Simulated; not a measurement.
# Tl2Ba3Cl2Hg5, r2SCAN: a self-consistent calculation at fixed positions

Program: an electronic-structure code (development build), plane waves with its own PAW datasets. The cell is a known structure type with other elements put in, at an estimated volume. It was generated, and needn't be a real material.

## Input

Lengths are in Å, energies in eV and positions fractional. Keys for the starting density, mixing and convergence are left out.

```yaml
crystal:
  lattice:
    - [0.0, 4.852921, 0.0]
    - [4.852921, 0.0, 0.0]
    - [2.426461, 2.426461, -14.150217]
  atoms:
    - { symbol: Tl, position: [0.5828, 0.5828, 0.8344] }
    - { symbol: Tl, position: [0.4172, 0.4172, 0.1656] }
    - { symbol: Ba, position: [0.0, 0.0, 0.0] }
    - { symbol: Ba, position: [0.1643, 0.1643, 0.6714] }
    - { symbol: Ba, position: [0.8357, 0.8357, 0.3286] }
    - { symbol: Cl, position: [0.7095, 0.7095, 0.581] }
    - { symbol: Cl, position: [0.2905, 0.2905, 0.419] }
    - { symbol: Hg, position: [0.5, 0.5, 0.0] }
    - { symbol: Hg, position: [0.5907, 0.0907, 0.8186] }
    - { symbol: Hg, position: [0.0907, 0.5907, 0.8186] }
    - { symbol: Hg, position: [0.4093, 0.9093, 0.1814] }
    - { symbol: Hg, position: [0.9093, 0.4093, 0.1814] }
kpoints:
  mp_grid: { grid: [4, 4, 2], shift: [0.5, 0.5, 0.5] }
magnetization:
  spin_polarized: false
scf:
  occupations: { method: fermi_dirac, width: 0.0131 }
  lower_state_search: "off"
hamiltonian:
  pseudopotentials: { kind: paw }
  xc: r2scan
basis:
  ecutwfc: 500
```

## Result

- Free energy: -112116.2856 eV per cell, -9343.0238 eV per atom (its zero depends on the PAW datasets)
- Energy extrapolated to zero smearing: -112116.2816 eV per cell
- Valence electrons: 170
- k-points at the start of the run: 10
- Spin: not polarised

Electrons near each atom are the smooth valence density's integral over a sphere (radii in Å: Tl 1.40, Ba 1.40, Cl 1.28, Hg 1.40). The spheres may overlap, only waves up to 11 Å⁻¹ are summed, and the values aren't ionic charges.

| Atom | Electrons |
|---|---|
| Tl 1 | 12.22 |
| Tl 2 | 12.22 |
| Ba 3 | 7.41 |
| Ba 4 | 7.35 |
| Ba 5 | 7.35 |
| Cl 6 | 6.17 |
| Cl 7 | 6.17 |
| Hg 8 | 19.13 |
| Hg 9 | 19.01 |
| Hg 10 | 19.01 |
| Hg 11 | 19.01 |
| Hg 12 | 19.01 |

Long-wave Fourier components of the smooth valence density, as its integral over the cell times exp(-iG·r), in electrons:

| h k l | d, Å | Re | Im |
|---|---|---|---|
| 0 0 1 | 14.150 | 53.4 | 0.00 |
| 0 0 2 | 7.075 | -34.4 | 0.00 |
| 0 1 0 | 4.783 | -23.9 | 0.00 |
| 0 1 1 | 4.783 | -23.9 | 0.00 |
| 1 0 0 | 4.783 | -23.9 | 0.00 |
| 1 0 1 | 4.783 | -23.9 | 0.00 |
| 0 0 3 | 4.717 | -48.3 | 0.00 |
| 0 1 2 | 4.315 | -14.3 | 0.00 |
| 0 1 -1 | 4.315 | -14.3 | 0.00 |
| 1 0 2 | 4.315 | -14.3 | 0.00 |
| 1 0 -1 | 4.315 | -14.3 | 0.00 |
| 0 1 -2 | 3.684 | -0.21 | 0.00 |
| 1 0 -2 | 3.684 | -0.21 | 0.00 |
| 0 1 3 | 3.684 | -0.21 | 0.00 |

This state isn't known to be the ground state.
